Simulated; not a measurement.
# LiMg4Ti2, a composed functional: a self-consistent calculation at fixed positions

Program: an electronic-structure code (development build), plane waves with its own PAW datasets. The cell is a known structure type with other elements put in, at an estimated volume. It was generated, and needn't be a real material.

## Input

Lengths are in Å, energies in eV and positions fractional. Keys for the starting density, mixing and convergence are left out.

```yaml
crystal:
  lattice:
    - [-3.141739, 3.141739, 2.566939]
    - [3.141739, -3.141739, 2.566939]
    - [3.141739, 3.141739, -2.566939]
  atoms:
    - { symbol: Li, position: [0.0, 0.0, 0.0] }
    - { symbol: Mg, position: [0.303, 0.303, 0.606] }
    - { symbol: Mg, position: [0.303, 0.697, 0.0] }
    - { symbol: Mg, position: [0.697, 0.697, 0.394] }
    - { symbol: Mg, position: [0.697, 0.303, 0.0] }
    - { symbol: Ti, position: [0.75, 0.25, 0.5] }
    - { symbol: Ti, position: [0.25, 0.75, 0.5] }
kpoints:
  mp_grid: { grid: [5, 5, 4], shift: [0.0, 0.0, 0.0] }
magnetization:
  spin_polarized: false
scf:
  occupations: { method: cold, width: 0.0272 }
  lower_state_search: "off"
hamiltonian:
  pseudopotentials: { kind: paw }
  xc:
    exchange: { pbe: { weight: 1.0, kappa: 0.734, mu: 0.148 } }
    correlation: lyp
basis:
  ecutwfc: 420
```

## Result

- Free energy: -12810.6659 eV per cell, -1830.0951 eV per atom (its zero depends on the PAW datasets)
- Energy extrapolated to zero smearing: -12810.6657 eV per cell
- Valence electrons: 67
- k-points at the start of the run: 33
- Spin: not polarised

Electrons near each atom are the smooth valence density's integral over a sphere (radii in Å: Li 1.40, Mg 1.40, Ti 1.40). The spheres may overlap, only waves up to 11 Å⁻¹ are summed, and the values aren't ionic charges.

| Atom | Electrons |
|---|---|
| Li 1 | 2.86 |
| Mg 2 | 9.55 |
| Mg 3 | 9.55 |
| Mg 4 | 9.55 |
| Mg 5 | 9.55 |
| Ti 6 | 11.41 |
| Ti 7 | 11.41 |

Long-wave Fourier components of the smooth valence density, as its integral over the cell times exp(-iG·r), in electrons:

| h k l | d, Å | Re | Im |
|---|---|---|---|
| 0 0 1 | 4.443 | -13.0 | 0.00 |
| 1 -1 0 | 4.443 | -13.0 | 0.00 |
| 0 1 0 | 3.976 | -8.24 | 0.00 |
| 0 1 -1 | 3.976 | -8.24 | 0.00 |
| 1 0 0 | 3.976 | -8.24 | 0.00 |
| 1 0 -1 | 3.976 | -8.24 | 0.00 |
| 1 -1 1 | 3.142 | -5.68 | 0.00 |
| 1 -1 -1 | 3.142 | -5.68 | 0.00 |
| 1 1 -1 | 2.567 | 15.5 | 0.00 |
| 0 1 1 | 2.465 | 8.44 | 0.00 |
| 0 1 -2 | 2.465 | 8.45 | 0.00 |
| 1 0 1 | 2.465 | 8.44 | 0.00 |
| 1 0 -2 | 2.465 | 8.45 | 0.00 |
| 1 -2 0 | 2.465 | 8.44 | 0.00 |

This state isn't known to be the ground state.
